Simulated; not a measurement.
# Cu2O4H4, r2SCAN +U: a self-consistent calculation at fixed positions

Program: an electronic-structure code (development build), plane waves with its own PAW datasets. The cell is strained, with displaced atoms. It was generated, and needn't be a real material.

## Input

Lengths are in Å, energies in eV and positions fractional. Keys for the starting density, mixing and convergence are left out.

```yaml
crystal:
  lattice:
    - [2.980876, 0.011138, -0.054325]
    - [1.470421, -5.289574, 0.062298]
    - [0.096893, 0.088783, -5.352878]
  atoms:
    - { symbol: Cu, position: [0.206934, 0.633445, 0.75846], spin: 1.0 }
    - { symbol: Cu, position: [0.832699, 0.360885, 0.255292], spin: 1.0 }
    - { symbol: O, position: [0.539633, 0.900696, 0.750954] }
    - { symbol: O, position: [0.446839, 0.09751, 0.256257] }
    - { symbol: O, position: [0.795642, 0.412963, 0.795766] }
    - { symbol: O, position: [0.213409, 0.612159, 0.324953] }
    - { symbol: H, position: [0.520415, 0.974398, 0.590286] }
    - { symbol: H, position: [0.446188, 0.019956, 0.0958] }
    - { symbol: H, position: [0.884634, 0.203386, 0.807641] }
    - { symbol: H, position: [0.090547, 0.785584, 0.292165] }
kpoints:
  mp_grid: { grid: [6, 4, 4], shift: [0.0, 0.0, 0.0] }
magnetization:
  spin_polarized: true
  magnetic_field: 7.64
scf:
  occupations: { method: fermi_dirac }
hamiltonian:
  pseudopotentials: { kind: paw }
  xc: r2scan
  hubbard:
    projectors: all-electron-ortho-atomic
    sites: [{ species: Cu, l: d, u_eff: 4.3 }]
basis:
  ecutwfc: 500
```

## Result

- Free energy: -15597.0811 eV per cell, -1559.7081 eV per atom (its zero depends on the PAW datasets)
- Energy extrapolated to zero smearing: -15597.0811 eV per cell
- Valence electrons: 66
- k-points at the start of the run: 52
- Spin: collinear
- Total spin moment of the cell: about 2.0 μB

Electrons near each atom are the smooth valence density's integral over a sphere (radii in Å: Cu 1.40, O 0.95, H 0.66). The spheres may overlap, only waves up to 11 Å⁻¹ are summed, and the values aren't ionic charges. The spin moments are the program's own, from other spheres that don't overlap.

| Atom | Electrons | Spin moment, μB |
|---|---|---|
| Cu 1 | 18.86 | 0.74 |
| Cu 2 | 18.50 | 0.74 |
| O 3 | 5.88 | 0.05 |
| O 4 | 5.88 | 0.06 |
| O 5 | 5.78 | 0.07 |
| O 6 | 5.89 | 0.05 |
| H 7 | 1.08 | 0.00 |
| H 8 | 1.11 | 0.00 |
| H 9 | 0.73 | 0.00 |
| H 10 | 1.09 | 0.00 |

Long-wave Fourier components of the smooth valence density, as the integral over the cell of the density times exp(-iG·r), in electrons:

| h k l | d, Å | Re | Im |
|---|---|---|---|
| 0 0 1 | 5.348 | -0.76 | 0.33 |
| 0 1 0 | 5.293 | -20.4 | 0.43 |
| 0 1 -1 | 3.826 | 23.3 | -0.55 |
| 0 1 1 | 3.701 | -22.8 | -2.75 |
| 1 0 0 | 2.873 | 4.44 | -1.86 |
| 1 1 0 | 2.863 | 7.09 | -2.10 |
| 0 0 2 | 2.674 | -41.7 | 8.00 |
| 0 2 0 | 2.646 | 1.54 | -0.56 |
| 1 0 1 | 2.578 | 14.5 | -1.14 |
| 1 1 1 | 2.551 | -14.0 | 0.16 |
| 1 1 -1 | 2.498 | 13.7 | -3.90 |
| 1 0 -1 | 2.486 | -14.3 | 4.69 |
| 0 1 -2 | 2.419 | 16.2 | 6.31 |
| 0 2 -1 | 2.404 | -11.7 | -0.61 |

This state isn't known to be the ground state.
